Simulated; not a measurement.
# Ba2CaMoO6, PBE: a self-consistent calculation at fixed positions

Program: an electronic-structure code (development build), plane waves with its own PAW datasets. The cell matches entry 1563078 of the Crystallography Open Database, at 0.977 times its volume per atom.

## Input

Lengths are in Å, energies in eV and positions fractional. Keys for the starting density, mixing and convergence are left out.

```yaml
crystal:
  lattice:
    - [0.0, 4.158229, 4.158229]
    - [4.158229, 0.0, 4.158229]
    - [4.158229, 4.158229, 0.0]
  atoms:
    - { symbol: Ba, position: [0.25, 0.25, 0.25] }
    - { symbol: Ba, position: [0.75, 0.75, 0.75] }
    - { symbol: Ca, position: [0.0, 0.0, 0.0] }
    - { symbol: Mo, position: [0.5, 0.5, 0.5] }
    - { symbol: O, position: [0.72814, 0.27186, 0.27186] }
    - { symbol: O, position: [0.27186, 0.72814, 0.27186] }
    - { symbol: O, position: [0.27186, 0.72814, 0.72814] }
    - { symbol: O, position: [0.72814, 0.27186, 0.72814] }
    - { symbol: O, position: [0.27186, 0.27186, 0.72814] }
    - { symbol: O, position: [0.72814, 0.72814, 0.27186] }
kpoints:
  mp_grid: { grid: [4, 4, 4], shift: [0.0, 0.0, 0.0] }
magnetization:
  spin_polarized: false
scf:
  occupations: { method: fermi_dirac }
  lower_state_search: "off"
hamiltonian:
  pseudopotentials: { kind: paw }
  xc: pbe
basis:
  ecutwfc: 420
```

## Result

- Free energy: -22088.4974 eV per cell, -2208.8497 eV per atom (its zero depends on the PAW datasets)
- Energy extrapolated to zero smearing: -22088.4974 eV per cell
- Valence electrons: 80
- k-points at the start of the run: 8
- Spin: not polarised

Electrons near each atom are the smooth valence density's integral over a sphere (radii in Å: Ba 1.40, Ca 1.40, Mo 1.40, O 0.95). The spheres may overlap, only waves up to 11 Å⁻¹ are summed, and the values aren't ionic charges.

| Atom | Electrons |
|---|---|
| Ba 1 | 7.36 |
| Ba 2 | 7.36 |
| Ca 3 | 8.87 |
| Mo 4 | 14.02 |
| O 5 | 5.74 |
| O 6 | 5.74 |
| O 7 | 5.74 |
| O 8 | 5.74 |
| O 9 | 5.74 |
| O 10 | 5.74 |

Long-wave Fourier components of the smooth valence density, as its integral over the cell times exp(-iG·r), in electrons:

| h k l | d, Å | Re | Im |
|---|---|---|---|
| 0 0 1 | 4.801 | -7.36 | 0.00 |
| 0 1 0 | 4.801 | -7.36 | 0.00 |
| 1 0 0 | 4.801 | -7.36 | 0.00 |
| 1 1 1 | 4.801 | -7.36 | 0.00 |
| 0 1 1 | 4.158 | 16.9 | 0.00 |
| 1 0 1 | 4.158 | 16.9 | 0.00 |
| 1 1 0 | 4.158 | 16.9 | 0.00 |
| 0 1 -1 | 2.940 | 11.2 | 0.00 |
| 1 0 -1 | 2.940 | 11.2 | 0.00 |
| 1 1 2 | 2.940 | 11.2 | 0.00 |
| 1 2 1 | 2.940 | 11.2 | 0.00 |
| 1 -1 0 | 2.940 | 11.2 | 0.00 |
| 2 1 1 | 2.940 | 11.2 | 0.00 |
| 0 1 2 | 2.507 | -0.26 | 0.00 |

This state isn't known to be the ground state.
